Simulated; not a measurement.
# Sn4Y4Au4, a composed functional: a self-consistent calculation at fixed positions

Program: an electronic-structure code (development build), plane waves with its own PAW datasets. The cell is strained, with displaced atoms. It was generated, and needn't be a real material.

## Input

Lengths are in Å, energies in eV and positions fractional. Keys for the starting density, mixing and convergence are left out.

```yaml
crystal:
  lattice:
    - [7.160996, 4.061586, 0.011156]
    - [-2.369315, 4.030956, 0.012641]
    - [2.394659, 4.068805, 7.396575]
  atoms:
    - { symbol: Sn, position: [0.107314, 0.763453, 0.471675] }
    - { symbol: Sn, position: [0.558695, 0.276823, 0.492809] }
    - { symbol: Sn, position: [0.211017, 0.489553, 0.939474] }
    - { symbol: Sn, position: [0.626221, 0.019262, 0.022088] }
    - { symbol: "Y", position: [0.393487, 0.419175, 0.264279] }
    - { symbol: "Y", position: [0.810872, 0.864352, 0.291603] }
    - { symbol: "Y", position: [0.103878, 0.160658, 0.774573] }
    - { symbol: "Y", position: [0.667167, 0.589286, 0.725092] }
    - { symbol: Au, position: [0.231651, 0.967422, 0.07808] }
    - { symbol: Au, position: [0.784626, 0.480899, 0.079605] }
    - { symbol: Au, position: [0.442572, 0.767285, 0.542059] }
    - { symbol: Au, position: [0.886271, 0.20857, 0.577037] }
kpoints:
  mp_grid: { grid: [3, 4, 3], shift: [0.5, 0.5, 0.0] }
magnetization:
  spin_polarized: false
scf:
  occupations: { method: fermi_dirac }
  lower_state_search: "off"
hamiltonian:
  pseudopotentials: { kind: paw }
  xc: { exchange: r2scan, correlation: pbe }
basis:
  ecutwfc: 500
```

## Result

- Free energy: -92243.4885 eV per cell, -7686.9574 eV per atom (its zero depends on the PAW datasets)
- Energy extrapolated to zero smearing: -92243.4438 eV per cell
- Valence electrons: 176
- k-points at the start of the run: 18
- Spin: not polarised

Electrons near each atom are the smooth valence density's integral over a sphere (radii in Å: Sn 1.40, Y 1.40, Au 1.40). The spheres may overlap, only waves up to 11 Å⁻¹ are summed, and the values aren't ionic charges.

| Atom | Electrons |
|---|---|
| Sn 1 | 12.35 |
| Sn 2 | 12.69 |
| Sn 3 | 12.47 |
| Sn 4 | 12.37 |
| Y 5 | 8.91 |
| Y 6 | 8.90 |
| Y 7 | 8.82 |
| Y 8 | 8.91 |
| Au 9 | 17.98 |
| Au 10 | 17.96 |
| Au 11 | 18.20 |
| Au 12 | 17.97 |

Long-wave Fourier components of the smooth valence density, as the integral over the cell of the density times exp(-iG·r), in electrons:

| h k l | d, Å | Re | Im |
|---|---|---|---|
| 0 0 1 | 7.385 | -5.61 | -3.69 |
| 1 0 1 | 7.199 | 7.93 | -0.66 |
| 1 0 0 | 7.182 | -6.06 | 3.76 |
| 0 1 1 | 4.464 | 6.43 | -8.64 |
| 0 1 0 | 4.450 | 0.37 | -0.54 |
| 1 0 2 | 4.230 | 8.03 | -2.63 |
| 1 0 -1 | 4.220 | 5.02 | -11.6 |
| 2 0 1 | 4.116 | -38.2 | -5.18 |
| 1 -1 0 | 4.093 | -10.5 | -1.65 |
| 1 1 1 | 4.038 | -12.6 | -2.48 |
| 0 0 2 | 3.692 | 45.1 | -28.6 |
| 2 0 2 | 3.599 | 21.5 | 0.21 |
| 2 0 0 | 3.591 | -17.4 | -5.68 |
| 1 -1 -1 | 3.585 | 24.1 | -12.9 |

This state isn't known to be the ground state.
